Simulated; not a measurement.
# F6In2, r2SCAN: a self-consistent calculation at fixed positions

Program: an electronic-structure code (development build), plane waves with its own PAW datasets. The cell matches entry 1528562 of the Crystallography Open Database, at 0.976 times its volume per atom.

## Input

Lengths are in Å, energies in eV and positions fractional. Keys for the starting density, mixing and convergence are left out.

```yaml
crystal:
  lattice:
    - [1.417564, -4.435129, 0.0]
    - [0.0, 2.444104, -3.963103]
    - [6.229313, 4.435129, 0.0]
  atoms:
    - { symbol: F, position: [0.8333, 0.75, 0.75] }
    - { symbol: F, position: [0.25, 0.3333, 0.75] }
    - { symbol: F, position: [0.6667, 0.1667, 0.75] }
    - { symbol: F, position: [0.1667, 0.25, 0.25] }
    - { symbol: F, position: [0.75, 0.6667, 0.25] }
    - { symbol: F, position: [0.3333, 0.8333, 0.25] }
    - { symbol: In, position: [0.0, 0.0, 0.0] }
    - { symbol: In, position: [0.5, 0.5, 0.5] }
kpoints:
  mp_grid: { grid: [5, 5, 3], shift: [0.0, 0.0, 0.5] }
magnetization:
  spin_polarized: false
scf:
  occupations: { method: fermi_dirac }
  lower_state_search: "off"
hamiltonian:
  pseudopotentials: { kind: paw }
  xc: r2scan
basis:
  ecutwfc: 500
```

## Result

- Free energy: -16080.6708 eV per cell, -2010.0838 eV per atom (its zero depends on the PAW datasets)
- Energy extrapolated to zero smearing: -16080.6645 eV per cell
- Valence electrons: 68
- k-points at the start of the run: 24
- Spin: not polarised

Electrons near each atom are the smooth valence density's integral over a sphere (radii in Å: F 0.96, In 1.40). The spheres may overlap, only waves up to 11 Å⁻¹ are summed, and the values aren't ionic charges.

| Atom | Electrons |
|---|---|
| F 1 | 6.68 |
| F 2 | 6.68 |
| F 3 | 6.68 |
| F 4 | 6.68 |
| F 5 | 6.68 |
| F 6 | 6.68 |
| In 7 | 10.95 |
| In 8 | 10.95 |

Long-wave Fourier components of the smooth valence density, as its integral over the cell times exp(-iG·r), in electrons:

| h k l | d, Å | Re | Im |
|---|---|---|---|
| 0 1 1 | 3.775 | 26.2 | 0.00 |
| 1 0 -1 | 3.775 | 26.2 | 0.00 |
| 1 -1 0 | 3.775 | 26.2 | 0.00 |
| 0 0 2 | 3.579 | -19.6 | 0.00 |
| 1 0 1 | 3.224 | 7.27 | 0.00 |
| 0 1 -1 | 3.224 | 7.27 | 0.00 |
| 1 -1 -2 | 3.224 | 7.27 | 0.00 |
| 1 1 0 | 2.328 | 0.54 | 0.00 |
| 1 -2 -1 | 2.328 | 0.54 | 0.00 |
| 2 -1 -1 | 2.328 | 0.54 | 0.00 |
| 0 1 3 | 2.235 | 4.91 | 0.00 |
| 1 -1 2 | 2.235 | 4.91 | 0.00 |
| 1 0 -3 | 2.235 | 4.91 | 0.00 |
| 1 1 1 | 2.214 | -16.5 | 0.00 |

This state isn't known to be the ground state.
